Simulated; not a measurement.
# Cr4O6, r2SCAN +U: a self-consistent calculation at fixed positions

Program: an electronic-structure code (development build), plane waves with its own PAW datasets. The cell is strained, with displaced atoms. It was generated, and needn't be a real material.

## Input

Lengths are in Å, energies in eV and positions fractional. Keys for the starting density, mixing and convergence are left out.

```yaml
crystal:
  lattice:
    - [5.3909389, -0.02533049, -0.00734114]
    - [3.07136205, 4.40590362, -0.05655494]
    - [3.07894846, 1.54799914, 4.0784843]
  atoms:
    - { symbol: Cr, position: [0.11239369, 0.09793908, 0.0866811], spin: 3.0 }
    - { symbol: Cr, position: [0.39767575, 0.40320648, 0.39682829], spin: 3.0 }
    - { symbol: Cr, position: [0.89401697, 0.89841694, 0.90193133], spin: 3.0 }
    - { symbol: Cr, position: [0.59632732, 0.59999486, 0.59347555], spin: 3.0 }
    - { symbol: O, position: [0.69000111, 0.8033501, 0.25823242] }
    - { symbol: O, position: [0.256462, 0.71213252, 0.78686217] }
    - { symbol: O, position: [0.80567733, 0.24737415, 0.6924038] }
    - { symbol: O, position: [0.31645492, 0.19300747, 0.74766531] }
    - { symbol: O, position: [0.73885261, 0.29811645, 0.20265159] }
    - { symbol: O, position: [0.19716343, 0.75084907, 0.2971236] }
kpoints:
  mp_grid: { grid: [5, 4, 5], shift: [0.0, 0.0, 0.5] }
magnetization:
  spin_polarized: true
scf:
  occupations: { method: fermi_dirac }
hamiltonian:
  pseudopotentials: { kind: paw }
  xc: r2scan
  hubbard:
    projectors: all-electron-ortho-atomic
    sites: [{ species: Cr, l: d, u_eff: 1.43 }]
basis:
  ecutwfc: 500
```

## Result

- Free energy: -16913.1447 eV per cell, -1691.3145 eV per atom (its zero depends on the PAW datasets)
- Energy extrapolated to zero smearing: -16913.1175 eV per cell
- Valence electrons: 92
- k-points at the start of the run: 51
- Spin: collinear
- Total spin moment of the cell: about 0.0 μB

Electrons near each atom are the smooth valence density's integral over a sphere (radii in Å: Cr 1.40, O 0.95). The spheres may overlap, only waves up to 11 Å⁻¹ are summed, and the values aren't ionic charges. The spin moments are the program's own, from other spheres that don't overlap.

| Atom | Electrons | Spin moment, μB |
|---|---|---|
| Cr 1 | 18.30 | -1.13 |
| Cr 2 | 18.76 | 1.07 |
| Cr 3 | 18.20 | 1.19 |
| Cr 4 | 18.98 | -1.05 |
| O 5 | 6.61 | 0.00 |
| O 6 | 6.57 | 0.00 |
| O 7 | 6.43 | 0.00 |
| O 8 | 6.60 | 0.00 |
| O 9 | 6.48 | 0.00 |
| O 10 | 6.50 | 0.00 |

Long-wave Fourier components of the smooth valence density, as its integral over the cell times exp(-iG·r), in electrons:

| h k l | d, Å | Re | Im |
|---|---|---|---|
| 1 1 1 | 4.527 | -0.36 | 0.08 |
| 0 1 0 | 4.147 | 0.76 | 0.51 |
| 1 0 0 | 4.112 | -1.94 | -0.62 |
| 0 0 1 | 4.101 | -0.55 | 0.09 |
| 1 0 1 | 3.675 | 21.9 | 0.28 |
| 1 1 0 | 3.660 | 21.4 | -0.12 |
| 0 1 1 | 3.607 | 22.9 | 0.77 |
| 2 1 1 | 2.682 | -35.5 | -0.42 |
| 1 2 1 | 2.674 | -35.3 | -0.37 |
| 1 1 2 | 2.655 | -34.4 | -3.03 |
| 0 1 -1 | 2.513 | 25.1 | -1.54 |
| 1 -1 0 | 2.500 | 24.1 | -0.47 |
| 1 0 -1 | 2.475 | 24.2 | -1.20 |
| 2 2 1 | 2.310 | 1.69 | 0.50 |

This state isn't known to be the ground state.
